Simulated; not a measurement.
# Ba2Y2Cd2Se6, r2SCAN: a self-consistent calculation at fixed positions

Program: an electronic-structure code (development build), plane waves with its own PAW datasets. The cell is a known structure type with other elements put in, at an estimated volume. It was generated, and needn't be a real material.

## Input

Lengths are in Å, energies in eV and positions fractional. Keys for the starting density, mixing and convergence are left out.

```yaml
crystal:
  lattice:
    - [4.301907, 0.0, 0.0]
    - [2.150953, -7.142683, 0.0]
    - [0.0, 0.0, -10.970125]
  atoms:
    - { symbol: Ba, position: [0.74636, 0.50728, 0.75] }
    - { symbol: Ba, position: [0.25364, 0.49272, 0.25] }
    - { symbol: "Y", position: [0.0, 0.0, 0.0] }
    - { symbol: "Y", position: [0.0, 0.0, 0.5] }
    - { symbol: Cd, position: [0.46756, 0.06488, 0.75] }
    - { symbol: Cd, position: [0.53244, 0.93512, 0.25] }
    - { symbol: Se, position: [0.36362, 0.27276, 0.93771] }
    - { symbol: Se, position: [0.63638, 0.72724, 0.43771] }
    - { symbol: Se, position: [0.63638, 0.72724, 0.06229] }
    - { symbol: Se, position: [0.36362, 0.27276, 0.56229] }
    - { symbol: Se, position: [0.06933, 0.86134, 0.75] }
    - { symbol: Se, position: [0.93067, 0.13866, 0.25] }
kpoints:
  mp_grid: { grid: [5, 3, 2], shift: [0.5, 0.0, 0.0] }
magnetization:
  spin_polarized: false
scf:
  occupations: { method: fermi_dirac }
  lower_state_search: "off"
hamiltonian:
  pseudopotentials: { kind: paw }
  xc: r2scan
total_charge: -1
basis:
  ecutwfc: 500
```

## Result

- Free energy: -69061.2533 eV per cell, -5755.1044 eV per atom (its zero depends on the PAW datasets)
- Energy extrapolated to zero smearing: -69061.0927 eV per cell
- Valence electrons: 179
- k-points at the start of the run: 16
- Spin: not polarised

Electrons near each atom are the smooth valence density's integral over a sphere (radii in Å: Ba 1.40, Y 1.40, Cd 1.40, Se 1.40). The spheres may overlap, only waves up to 11 Å⁻¹ are summed, and the values aren't ionic charges.

| Atom | Electrons |
|---|---|
| Ba 1 | 7.35 |
| Ba 2 | 7.35 |
| Y 3 | 8.83 |
| Y 4 | 8.83 |
| Cd 5 | 18.99 |
| Cd 6 | 18.99 |
| Se 7 | 15.15 |
| Se 8 | 15.15 |
| Se 9 | 15.15 |
| Se 10 | 15.15 |
| Se 11 | 15.26 |
| Se 12 | 15.26 |

Long-wave Fourier components of the smooth valence density, as its integral over the cell times exp(-iG·r), in electrons:

| h k l | d, Å | Re | Im |
|---|---|---|---|
| 0 1 0 | 7.143 | 47.2 | 0.00 |
| 0 1 1 | 5.986 | 13.3 | 0.00 |
| 0 1 -1 | 5.986 | -13.3 | 0.00 |
| 0 0 2 | 5.485 | -19.8 | 0.00 |
| 0 1 2 | 4.350 | -26.3 | 0.00 |
| 0 1 -2 | 4.350 | -26.3 | 0.00 |
| 1 1 0 | 4.119 | -27.8 | 0.00 |
| 1 0 0 | 4.119 | -27.8 | 0.00 |
| 1 0 1 | 3.856 | 21.6 | 0.00 |
| 1 0 -1 | 3.856 | -21.6 | 0.00 |
| 1 1 1 | 3.856 | -21.6 | 0.00 |
| 1 1 -1 | 3.856 | 21.6 | 0.00 |
| 0 2 0 | 3.571 | -8.91 | 0.00 |
| 0 2 1 | 3.396 | -6.52 | 0.00 |

This state isn't known to be the ground state.
